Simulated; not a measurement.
# Sr2Cu3SO2, r2SCAN: a self-consistent calculation at fixed positions

Program: an electronic-structure code (development build), plane waves with its own PAW datasets. The cell is a crystal's, with a point defect. It was generated, and needn't be a real material.

## Input

Lengths are in Å, energies in eV and positions fractional. Keys for the starting density, mixing and convergence are left out.

```yaml
crystal:
  lattice:
    - [0.017869, 3.872002, -0.091244]
    - [4.056159, 0.017869, -0.102738]
    - [2.275743, 2.156955, -9.384204]
  atoms:
    - { symbol: Sr, position: [0.565996, 0.499541, 0.83389] }
    - { symbol: Sr, position: [0.395397, 0.416887, 0.171999] }
    - { symbol: Cu, position: [0.053357, 0.963257, 0.990423] }
    - { symbol: S, position: [0.189014, 0.149987, 0.663634] }
    - { symbol: Cu, position: [0.188595, 0.74842, 0.505189] }
    - { symbol: Cu, position: [0.79024, 0.299274, 0.489129] }
    - { symbol: O, position: [0.101159, 0.519647, 0.967321] }
    - { symbol: O, position: [0.522728, 0.993064, 0.007544] }
kpoints:
  mp_grid: { grid: [5, 5, 2], shift: [0.5, 0.0, 0.5] }
magnetization:
  spin_polarized: false
scf:
  occupations: { method: cold, width: 0.15 }
  lower_state_search: "off"
hamiltonian:
  pseudopotentials: { kind: paw }
  xc: r2scan
total_charge: -2
basis:
  ecutwfc: 500
```

## Result

- Free energy: -29030.0059 eV per cell, -3628.7507 eV per atom (its zero depends on the PAW datasets)
- Energy extrapolated to zero smearing: -29030.0068 eV per cell
- Valence electrons: 97
- k-points at the start of the run: 25
- Spin: not polarised

Electrons near each atom are the smooth valence density's integral over a sphere (radii in Å: Sr 1.40, Cu 1.40, S 1.32, O 0.95). The spheres may overlap, only waves up to 11 Å⁻¹ are summed, and the values aren't ionic charges.

| Atom | Electrons |
|---|---|
| Sr 1 | 8.58 |
| Sr 2 | 8.17 |
| Cu 3 | 19.39 |
| S 4 | 5.52 |
| Cu 5 | 18.44 |
| Cu 6 | 18.47 |
| O 7 | 5.88 |
| O 8 | 5.80 |

Long-wave Fourier components of the smooth valence density, as its integral over the cell times exp(-iG·r), in electrons:

| h k l | d, Å | Re | Im |
|---|---|---|---|
| 0 0 1 | 9.271 | -0.96 | 5.92 |
| 0 0 2 | 4.635 | 51.4 | 1.63 |
| 0 1 1 | 4.001 | 12.3 | 5.11 |
| 0 1 0 | 3.917 | 1.50 | -0.74 |
| 1 0 1 | 3.823 | -1.44 | -4.49 |
| 1 0 0 | 3.753 | 15.6 | -11.3 |
| 0 1 2 | 3.470 | 12.7 | 4.05 |
| 1 0 2 | 3.349 | 18.5 | -2.17 |
| 0 1 -1 | 3.313 | 15.8 | 2.53 |
| 1 0 -1 | 3.213 | -1.36 | -8.93 |
| 0 0 3 | 3.090 | -12.9 | 3.49 |
| 1 1 1 | 2.808 | -9.38 | 6.94 |
| 0 1 3 | 2.807 | 23.3 | 2.91 |
| 1 -1 0 | 2.788 | -12.9 | -12.4 |

This state isn't known to be the ground state.
